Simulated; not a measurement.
# ClBi2O4Yb, r2SCAN: a self-consistent calculation at fixed positions

Program: an electronic-structure code (development build), plane waves with its own PAW datasets. The cell is a slab in vacuum. It was generated, and needn't be a real material.

## Input

Lengths are in Å, energies in eV and positions fractional. Keys for the starting density, mixing and convergence are left out.

```yaml
crystal:
  lattice:
    - [3.927213, 0.0, 0.0]
    - [-0.040306, -9.903912, 0.0]
    - [0.0, 0.0, 15.474373]
  atoms:
    - { symbol: Cl, position: [0.034897, 0.65206, 0.218491] }
    - { symbol: Bi, position: [0.522137, 0.739644, 0.057152] }
    - { symbol: Bi, position: [0.511103, 0.390265, 0.146615] }
    - { symbol: O, position: [0.521177, 0.947575, 0.1346] }
    - { symbol: O, position: [0.979729, 0.836305, 0.017554] }
    - { symbol: O, position: [0.50866, 0.202943, 0.065441] }
    - { symbol: O, position: [0.042903, 0.281605, 0.164525] }
    - { symbol: Yb, position: [0.963521, 0.062218, 0.105696], spin: 1.0 }
kpoints:
  mp_grid: { grid: [5, 2, 1], shift: [0.5, 0.0, 0.0] }
magnetization:
  spin_polarized: true
scf:
  occupations: { method: fermi_dirac }
  lower_state_search: "off"
hamiltonian:
  pseudopotentials: { kind: paw }
  xc: r2scan
basis:
  ecutwfc: 500
```

## Result

- Free energy: -41986.1952 eV per cell, -5248.2744 eV per atom (its zero depends on the PAW datasets)
- Energy extrapolated to zero smearing: -41986.1782 eV per cell
- Valence electrons: 85
- k-points at the start of the run: 6
- Spin: collinear
- Total spin moment of the cell: about -1.0 μB

Electrons near each atom are the smooth valence density's integral over a sphere (radii in Å: Cl 1.28, Bi 1.40, O 0.95, Yb 1.40). The spheres may overlap, only waves up to 11 Å⁻¹ are summed, and the values aren't ionic charges. The spin moments are the program's own, from other spheres that don't overlap.

| Atom | Electrons | Spin moment, μB |
|---|---|---|
| Cl 1 | 6.12 | -0.01 |
| Bi 2 | 12.56 | 0.00 |
| Bi 3 | 12.62 | 0.00 |
| O 4 | 5.60 | -0.07 |
| O 5 | 5.59 | -0.01 |
| O 6 | 5.56 | -0.09 |
| O 7 | 5.61 | -0.01 |
| Yb 8 | 21.83 | -0.81 |

Long-wave Fourier components of the smooth valence density, as its integral over the cell times exp(-iG·r), in electrons:

| h k l | d, Å | Re | Im |
|---|---|---|---|
| 0 0 1 | 15.474 | 60.5 | -50.5 |
| 0 1 0 | 9.904 | 15.0 | -2.69 |
| 0 1 1 | 8.342 | 9.05 | -4.94 |
| 0 1 -1 | 8.342 | 23.5 | 4.43 |
| 0 0 2 | 7.737 | 11.9 | -61.8 |
| 0 1 2 | 6.097 | 2.40 | -6.11 |
| 0 1 -2 | 6.097 | 25.3 | 22.4 |
| 0 0 3 | 5.158 | -19.8 | -38.8 |
| 0 2 0 | 4.952 | -4.68 | -2.41 |
| 0 2 1 | 4.716 | -6.67 | -2.99 |
| 0 2 -1 | 4.716 | -2.85 | 0.09 |
| 0 1 3 | 4.575 | -4.39 | -2.10 |
| 0 1 -3 | 4.575 | 7.92 | 39.3 |
| 0 2 2 | 4.171 | -9.33 | -5.23 |

This state isn't known to be the ground state.
